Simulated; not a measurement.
# Cr4O4Br4, r2SCAN: a self-consistent calculation at fixed positions

Program: an electronic-structure code (development build), plane waves with its own PAW datasets. The cell is a slab in vacuum. It was generated, and needn't be a real material.

## Input

Lengths are in Å, energies in eV and positions fractional. Keys for the starting density, mixing and convergence are left out.

```yaml
crystal:
  lattice:
    - [3.786323, 0.0, 0.0]
    - [0.003216, 3.209617, 0.0]
    - [0.0, 0.0, 29.180344]
  atoms:
    - { symbol: Cr, position: [0.245875, 0.242709, 0.170238] }
    - { symbol: Cr, position: [0.219701, 0.254893, 0.451557] }
    - { symbol: Cr, position: [0.741929, 0.769088, 0.112157] }
    - { symbol: Cr, position: [0.725423, 0.738461, 0.393611] }
    - { symbol: O, position: [0.234184, 0.756948, 0.13072] }
    - { symbol: O, position: [0.231023, 0.744635, 0.414226] }
    - { symbol: O, position: [0.733033, 0.255079, 0.147764] }
    - { symbol: O, position: [0.74121, 0.237938, 0.432956] }
    - { symbol: Br, position: [0.245192, 0.740781, 0.231626] }
    - { symbol: Br, position: [0.221696, 0.730942, 0.512787] }
    - { symbol: Br, position: [0.756783, 0.249463, 0.048631] }
    - { symbol: Br, position: [0.733888, 0.248145, 0.332807] }
kpoints:
  mp_grid: { grid: [5, 6, 1], shift: [0.5, 0.5, 0.0] }
magnetization:
  spin_polarized: false
scf:
  occupations: { method: fermi_dirac }
  lower_state_search: "off"
hamiltonian:
  pseudopotentials: { kind: paw }
  xc: r2scan
basis:
  ecutwfc: 500
```

## Result

- Free energy: -26977.9673 eV per cell, -2248.1639 eV per atom (its zero depends on the PAW datasets)
- Energy extrapolated to zero smearing: -26977.5849 eV per cell
- Valence electrons: 108
- k-points at the start of the run: 15
- Spin: not polarised

Electrons near each atom are the smooth valence density's integral over a sphere (radii in Å: Cr 1.40, O 0.95, Br 1.40). The spheres may overlap, only waves up to 11 Å⁻¹ are summed, and the values aren't ionic charges.

| Atom | Electrons |
|---|---|
| Cr 1 | 13.96 |
| Cr 2 | 14.17 |
| Cr 3 | 14.16 |
| Cr 4 | 14.01 |
| O 5 | 5.80 |
| O 6 | 5.81 |
| O 7 | 5.82 |
| O 8 | 5.80 |
| Br 9 | 6.21 |
| Br 10 | 6.22 |
| Br 11 | 6.17 |
| Br 12 | 6.22 |

Long-wave Fourier components of the smooth valence density, as the integral over the cell of the density times exp(-iG·r), in electrons:

| h k l | d, Å | Re | Im |
|---|---|---|---|
| 0 0 1 | 29.180 | -12.8 | -63.1 |
| 0 0 2 | 14.590 | 16.1 | -6.52 |
| 0 0 3 | 9.727 | -32.3 | -47.6 |
| 0 0 4 | 7.295 | -28.6 | 29.6 |
| 0 0 5 | 5.836 | 6.93 | 4.29 |
| 0 0 6 | 4.863 | -4.57 | 12.2 |
| 0 0 7 | 4.169 | 19.7 | 3.48 |
| 1 0 0 | 3.786 | 0.99 | 0.09 |
| 1 0 1 | 3.755 | 0.25 | 9.71 |
| 1 0 -1 | 3.755 | -3.19 | 8.48 |
| 1 0 2 | 3.665 | -2.71 | 2.05 |
| 1 0 -2 | 3.665 | 6.94 | 2.79 |
| 0 0 8 | 3.647 | 0.33 | -13.1 |
| 1 0 3 | 3.528 | 13.7 | 23.5 |

This state isn't known to be the ground state. Spin polarisation was switched off, and a magnetic state may lie much lower.
